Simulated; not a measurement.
# B4Au4, a composed functional: a self-consistent calculation at fixed positions

Program: an electronic-structure code (development build), plane waves with its own PAW datasets. The cell is a known structure type with other elements put in, at an estimated volume. It was generated, and needn't be a real material.

## Input

Lengths are in Å, energies in eV and positions fractional. Keys for the starting density, mixing and convergence are left out.

```yaml
crystal:
  lattice:
    - [5.969237, 0.0, 0.0]
    - [0.0, 3.196118, 0.0]
    - [0.0, 0.0, 4.450088]
  atoms:
    - { symbol: B, position: [0.031, 0.25, 0.614] }
    - { symbol: B, position: [0.469, 0.75, 0.114] }
    - { symbol: B, position: [0.531, 0.25, 0.886] }
    - { symbol: B, position: [0.969, 0.75, 0.386] }
    - { symbol: Au, position: [0.18, 0.25, 0.125] }
    - { symbol: Au, position: [0.32, 0.75, 0.625] }
    - { symbol: Au, position: [0.68, 0.25, 0.375] }
    - { symbol: Au, position: [0.82, 0.75, 0.875] }
kpoints:
  mp_grid: { grid: [2, 4, 3], shift: [0, 0, 0] }
magnetization:
  spin_polarized: false
scf:
  occupations: { method: cold, width: 0.0693 }
hamiltonian:
  pseudopotentials: { kind: paw }
  xc:
    exchange: pbe
    correlation: pbe
    exx: { coeff: 0.32, omega: 0.174 }
basis:
  ecutwfc: 420
```

## Result

The hybrid ran on the mesh above. Its free energy and density were then corrected to a 3×6×4 mesh, by adding the change that a PBE run showed between the two meshes.

- Free energy: -53227.2724 eV per cell, -6653.4091 eV per atom (its zero depends on the PAW datasets)
- Valence electrons: 88
- k-points at the start of the run: 12
- Spin: not polarised

Electrons near each atom are the smooth valence density's integral over a sphere (radii in Å: B 1.15, Au 1.40). The spheres may overlap, only waves up to 11 Å⁻¹ are summed, and the values aren't ionic charges.

| Atom | Electrons |
|---|---|
| B 1 | 3.04 |
| B 2 | 3.04 |
| B 3 | 3.04 |
| B 4 | 3.04 |
| Au 5 | 18.28 |
| Au 6 | 18.28 |
| Au 7 | 18.28 |
| Au 8 | 18.28 |

Long-wave Fourier components of the smooth valence density, as its integral over the cell times exp(-iG·r), in electrons:

| h k l | d, Å | Re | Im |
|---|---|---|---|
| 1 0 1 | 3.568 | 11.0 | 0.00 |
| 1 0 -1 | 3.568 | 11.0 | 0.00 |
| 2 0 0 | 2.985 | -24.7 | 0.00 |
| 0 1 1 | 2.596 | -26.1 | 0.00 |
| 0 1 -1 | 2.596 | 26.1 | 0.00 |
| 2 0 1 | 2.479 | -20.1 | 0.00 |
| 2 0 -1 | 2.479 | 20.1 | 0.00 |
| 1 1 1 | 2.381 | -22.9 | 0.00 |
| 1 1 -1 | 2.381 | -22.9 | 0.00 |
| 1 -1 1 | 2.381 | 22.9 | 0.00 |
| 1 -1 -1 | 2.381 | 22.9 | 0.00 |
| 0 0 2 | 2.225 | 0.60 | 0.00 |
| 2 1 0 | 2.181 | -25.9 | 0.00 |
| 2 -1 0 | 2.181 | 25.9 | 0.00 |

This state isn't known to be the ground state.
